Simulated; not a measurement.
# As4Ru2Ho2, a composed functional: a self-consistent calculation at fixed positions

Program: an electronic-structure code (development build), plane waves with its own PAW datasets. The cell is a known structure type with other elements put in, at an estimated volume. It was generated, and needn't be a real material.

## Input

Lengths are in Å, energies in eV and positions fractional. Keys for the starting density, mixing and convergence are left out.

```yaml
crystal:
  lattice:
    - [3.89045499, 0.0, 0.0]
    - [0.0, 3.89045499, 0.0]
    - [0.0, 0.0, 9.86874116]
  atoms:
    - { symbol: As, position: [0.75, 0.25, 0.0] }
    - { symbol: As, position: [0.25, 0.75, 0.0] }
    - { symbol: As, position: [0.25, 0.25, 0.66203] }
    - { symbol: As, position: [0.75, 0.75, 0.33797] }
    - { symbol: Ru, position: [0.75, 0.25, 0.5] }
    - { symbol: Ru, position: [0.25, 0.75, 0.5] }
    - { symbol: Ho, position: [0.25, 0.25, 0.23719] }
    - { symbol: Ho, position: [0.75, 0.75, 0.76281] }
kpoints:
  mp_grid: { grid: [5, 5, 2], shift: [0.5, 0.5, 0.5] }
magnetization:
  spin_polarized: false
scf:
  occupations: { method: cold, width: 0.1009 }
  lower_state_search: "off"
hamiltonian:
  pseudopotentials: { kind: paw }
  xc: { exchange: slater, correlation: lda }
basis:
  ecutwfc: 420
```

## Result

- Free energy: -52812.1889 eV per cell, -6601.5236 eV per atom (its zero depends on the PAW datasets)
- Energy extrapolated to zero smearing: -52812.1905 eV per cell
- Valence electrons: 134
- k-points at the start of the run: 6
- Spin: not polarised

Electrons near each atom are the smooth valence density's integral over a sphere (radii in Å: As 1.40, Ru 1.40, Ho 1.40). The spheres may overlap, only waves up to 11 Å⁻¹ are summed, and the values aren't ionic charges.

| Atom | Electrons |
|---|---|
| As 1 | 14.04 |
| As 2 | 14.04 |
| As 3 | 14.44 |
| As 4 | 14.44 |
| Ru 5 | 15.34 |
| Ru 6 | 15.34 |
| Ho 7 | 19.05 |
| Ho 8 | 19.05 |

Long-wave Fourier components of the smooth valence density, as its integral over the cell times exp(-iG·r), in electrons:

| h k l | d, Å | Re | Im |
|---|---|---|---|
| 0 0 1 | 9.869 | -13.6 | 0.00 |
| 0 0 2 | 4.934 | 5.90 | 0.00 |
| 0 1 1 | 3.619 | -11.3 | 0.00 |
| 0 1 -1 | 3.619 | 11.3 | 0.00 |
| 1 0 1 | 3.619 | -11.3 | 0.00 |
| 1 0 -1 | 3.619 | 11.3 | 0.00 |
| 0 0 3 | 3.290 | 14.6 | 0.00 |
| 0 1 2 | 3.055 | -22.5 | 0.00 |
| 0 1 -2 | 3.055 | 22.5 | 0.00 |
| 1 0 2 | 3.055 | -22.5 | 0.00 |
| 1 0 -2 | 3.055 | 22.5 | 0.00 |
| 1 1 0 | 2.751 | -7.77 | 0.00 |
| 1 -1 0 | 2.751 | 7.77 | 0.00 |
| 1 1 1 | 2.650 | 9.11 | 0.00 |

This state isn't known to be the ground state.
